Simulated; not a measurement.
# Ge4Pt4Se4, PBE: a self-consistent calculation at fixed positions

Program: an electronic-structure code (development build), plane waves with its own PAW datasets. The cell is strained, with displaced atoms. It was generated, and needn't be a real material.

## Input

Lengths are in Å, energies in eV and positions fractional. Keys for the starting density, mixing and convergence are left out.

```yaml
crystal:
  lattice:
    - [5.824852, 0.023327, -0.097855]
    - [0.023548, 5.809023, -0.027582]
    - [-0.097481, -0.027219, 5.916639]
  atoms:
    - { symbol: Ge, position: [0.413332, 0.0663, 0.613732] }
    - { symbol: Ge, position: [0.589195, 0.858331, 0.136747] }
    - { symbol: Ge, position: [0.082594, 0.172055, 0.157492] }
    - { symbol: Ge, position: [0.893224, 0.875003, 0.617781] }
    - { symbol: Pt, position: [0.042661, 0.70481, 0.032327] }
    - { symbol: Pt, position: [0.996816, 0.244526, 0.500993] }
    - { symbol: Pt, position: [0.52519, 0.741789, 0.52572] }
    - { symbol: Pt, position: [0.484176, 0.25194, 0.045469] }
    - { symbol: Se, position: [0.610563, 0.33346, 0.404542] }
    - { symbol: Se, position: [0.334797, 0.644967, 0.870087] }
    - { symbol: Se, position: [0.868399, 0.357773, 0.857335] }
    - { symbol: Se, position: [0.140781, 0.619349, 0.365938] }
kpoints:
  mp_grid: { grid: [3, 3, 3], shift: [0.0, 0.5, 0.0] }
magnetization:
  spin_polarized: false
scf:
  occupations: { method: fermi_dirac }
  lower_state_search: "off"
hamiltonian:
  pseudopotentials: { kind: paw }
  xc: pbe
basis:
  ecutwfc: 420
```

## Result

- Free energy: -89144.5008 eV per cell, -7428.7084 eV per atom (its zero depends on the PAW datasets)
- Energy extrapolated to zero smearing: -89144.4679 eV per cell
- Valence electrons: 192
- k-points at the start of the run: 14
- Spin: not polarised

Electrons near each atom are the smooth valence density's integral over a sphere (radii in Å: Ge 1.40, Pt 1.40, Se 1.40). The spheres may overlap, only waves up to 11 Å⁻¹ are summed, and the values aren't ionic charges.

| Atom | Electrons |
|---|---|
| Ge 1 | 13.72 |
| Ge 2 | 13.11 |
| Ge 3 | 13.46 |
| Ge 4 | 13.29 |
| Pt 5 | 17.92 |
| Pt 6 | 17.68 |
| Pt 7 | 17.74 |
| Pt 8 | 17.28 |
| Se 9 | 15.66 |
| Se 10 | 16.12 |
| Se 11 | 15.44 |
| Se 12 | 15.83 |

Long-wave Fourier components of the smooth valence density, as the integral over the cell of the density times exp(-iG·r), in electrons:

| h k l | d, Å | Re | Im |
|---|---|---|---|
| 0 0 1 | 5.914 | -6.90 | -5.37 |
| 1 0 0 | 5.822 | -0.46 | -4.86 |
| 0 1 0 | 5.809 | -6.04 | -0.67 |
| 1 0 -1 | 4.220 | 7.67 | -8.37 |
| 0 1 -1 | 4.163 | -2.00 | 0.14 |
| 1 1 0 | 4.128 | 4.37 | 1.08 |
| 0 1 1 | 4.125 | -15.3 | 3.40 |
| 1 -1 0 | 4.096 | -21.8 | 10.1 |
| 1 0 1 | 4.082 | -1.48 | -9.62 |
| 1 1 -1 | 3.434 | -10.4 | 10.7 |
| 1 -1 -1 | 3.394 | -5.00 | -7.40 |
| 1 -1 1 | 3.341 | -9.98 | -16.0 |
| 1 1 1 | 3.338 | 8.66 | 19.9 |
| 0 0 2 | 2.957 | 36.5 | -8.76 |

This state isn't known to be the ground state.
